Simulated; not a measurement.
# F6CaPb, r2SCAN: a self-consistent calculation at fixed positions

Program: an electronic-structure code (development build), plane waves with its own PAW datasets. The cell is strained, with displaced atoms. It was generated, and needn't be a real material.

## Input

Lengths are in Å, energies in eV and positions fractional. Keys for the starting density, mixing and convergence are left out.

```yaml
crystal:
  lattice:
    - [-0.009874, 4.141479, 4.335679]
    - [4.244926, 0.01186, 4.313945]
    - [4.207947, 4.082767, 0.048838]
  atoms:
    - { symbol: F, position: [0.745135, 0.254156, 0.258611] }
    - { symbol: F, position: [0.249251, 0.751732, 0.25135] }
    - { symbol: F, position: [0.255136, 0.738006, 0.756945] }
    - { symbol: F, position: [0.756518, 0.242862, 0.742] }
    - { symbol: F, position: [0.235655, 0.259249, 0.742221] }
    - { symbol: F, position: [0.744811, 0.751731, 0.236898] }
    - { symbol: Ca, position: [0.487301, 0.51978, 0.494345] }
    - { symbol: Pb, position: [0.002362, 0.997211, 0.011738] }
kpoints:
  mp_grid: { grid: [4, 4, 4], shift: [0.5, 0.0, 0.5] }
magnetization:
  spin_polarized: false
scf:
  occupations: { method: fermi_dirac }
  lower_state_search: "off"
hamiltonian:
  pseudopotentials: { kind: paw }
  xc: r2scan
total_charge: -1
basis:
  ecutwfc: 500
```

## Result

- Free energy: -18602.9365 eV per cell, -2325.3671 eV per atom (its zero depends on the PAW datasets)
- Energy extrapolated to zero smearing: -18602.8812 eV per cell
- Valence electrons: 67
- k-points at the start of the run: 32
- Spin: not polarised

Electrons near each atom are the smooth valence density's integral over a sphere (radii in Å: F 0.96, Ca 1.40, Pb 1.40). The spheres may overlap, only waves up to 11 Å⁻¹ are summed, and the values aren't ionic charges.

| Atom | Electrons |
|---|---|
| F 1 | 6.77 |
| F 2 | 6.84 |
| F 3 | 6.78 |
| F 4 | 6.77 |
| F 5 | 6.76 |
| F 6 | 6.77 |
| Ca 7 | 9.16 |
| Pb 8 | 12.27 |

Long-wave Fourier components of the smooth valence density, as its integral over the cell times exp(-iG·r), in electrons:

| h k l | d, Å | Re | Im |
|---|---|---|---|
| 1 0 0 | 4.897 | 3.14 | -0.69 |
| 1 1 1 | 4.880 | 1.89 | -0.64 |
| 0 1 0 | 4.863 | 2.27 | 1.07 |
| 0 0 1 | 4.806 | 2.56 | -0.97 |
| 1 1 0 | 4.300 | 29.6 | -0.34 |
| 0 1 1 | 4.231 | 29.3 | 0.02 |
| 1 0 1 | 4.106 | 28.9 | 0.91 |
| 1 2 1 | 3.026 | 1.99 | -1.41 |
| 1 0 -1 | 3.006 | 1.98 | -0.21 |
| 2 1 1 | 2.995 | 2.08 | -2.24 |
| 1 -1 0 | 2.963 | 1.80 | 2.64 |
| 0 1 -1 | 2.945 | 1.82 | 1.73 |
| 1 1 2 | 2.930 | 1.72 | 1.17 |
| 2 2 1 | 2.592 | 0.63 | -0.17 |

This state isn't known to be the ground state.
